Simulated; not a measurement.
# O4N4Nb4, PBE: a self-consistent calculation at fixed positions

Program: an electronic-structure code (development build), plane waves with its own PAW datasets. The cell is a crystal's, with a point defect. It was generated, and needn't be a real material.

## Input

Lengths are in Å, energies in eV and positions fractional. Keys for the starting density, mixing and convergence are left out.

```yaml
crystal:
  lattice:
    - [5.070679, 0.046313, 0.04881]
    - [0.0469, 5.100337, -0.011356]
    - [-0.890774, -0.020125, 5.131084]
  atoms:
    - { symbol: O, position: [0.049074, 0.314992, 0.354219] }
    - { symbol: O, position: [0.924448, 0.83057, 0.176392] }
    - { symbol: "N", position: [0.936412, 0.649126, 0.623769] }
    - { symbol: O, position: [0.074121, 0.199218, 0.853393] }
    - { symbol: "N", position: [0.404897, 0.754194, 0.450175] }
    - { symbol: "N", position: [0.572105, 0.258692, 0.009019] }
    - { symbol: O, position: [0.534901, 0.275594, 0.517311] }
    - { symbol: "N", position: [0.407173, 0.755983, 0.982815] }
    - { symbol: Nb, position: [0.254917, 0.072212, 0.225595] }
    - { symbol: Nb, position: [0.716189, 0.540774, 0.265807] }
    - { symbol: Nb, position: [0.716207, 0.958856, 0.778829] }
    - { symbol: Nb, position: [0.306427, 0.444509, 0.692806] }
kpoints:
  mp_grid: { grid: [4, 4, 4], shift: [0.5, 0.5, 0.5] }
magnetization:
  spin_polarized: false
scf:
  occupations: { method: fermi_dirac, width: 0.1009 }
  lower_state_search: "off"
hamiltonian:
  pseudopotentials: { kind: paw }
  xc: pbe
total_charge: 2
basis:
  ecutwfc: 420
```

## Result

- Free energy: -22046.8210 eV per cell, -1837.2351 eV per atom (its zero depends on the PAW datasets)
- Energy extrapolated to zero smearing: -22046.7261 eV per cell
- Valence electrons: 94
- k-points at the start of the run: 32
- Spin: not polarised

Electrons near each atom are the smooth valence density's integral over a sphere (radii in Å: O 0.95, N 1.02, Nb 1.40). The spheres may overlap, only waves up to 11 Å⁻¹ are summed, and the values aren't ionic charges.

| Atom | Electrons |
|---|---|
| O 1 | 5.86 |
| O 2 | 5.68 |
| N 3 | 4.73 |
| O 4 | 5.66 |
| N 5 | 4.80 |
| N 6 | 4.91 |
| O 7 | 5.88 |
| N 8 | 4.69 |
| Nb 9 | 11.78 |
| Nb 10 | 11.68 |
| Nb 11 | 11.07 |
| Nb 12 | 12.01 |

Long-wave Fourier components of the smooth valence density, as its integral over the cell times exp(-iG·r), in electrons:

| h k l | d, Å | Re | Im |
|---|---|---|---|
| 0 0 1 | 5.139 | -2.62 | -2.90 |
| 0 1 0 | 5.100 | -1.73 | -5.40 |
| 1 0 0 | 5.004 | -5.42 | -1.55 |
| 1 0 -1 | 3.915 | 0.75 | 6.03 |
| 0 1 -1 | 3.629 | 9.28 | 1.16 |
| 0 1 1 | 3.611 | 13.2 | 1.24 |
| 1 1 0 | 3.603 | -6.80 | -0.21 |
| 1 -1 0 | 3.541 | 11.9 | -0.67 |
| 1 0 1 | 3.327 | 1.47 | -1.44 |
| 1 1 -1 | 3.131 | 25.3 | -2.44 |
| 1 -1 -1 | 3.080 | 23.4 | 2.82 |
| 1 1 1 | 2.797 | -17.4 | -2.61 |
| 1 -1 1 | 2.776 | -17.5 | -0.88 |
| 0 0 2 | 2.570 | -12.3 | 0.55 |

This state isn't known to be the ground state.
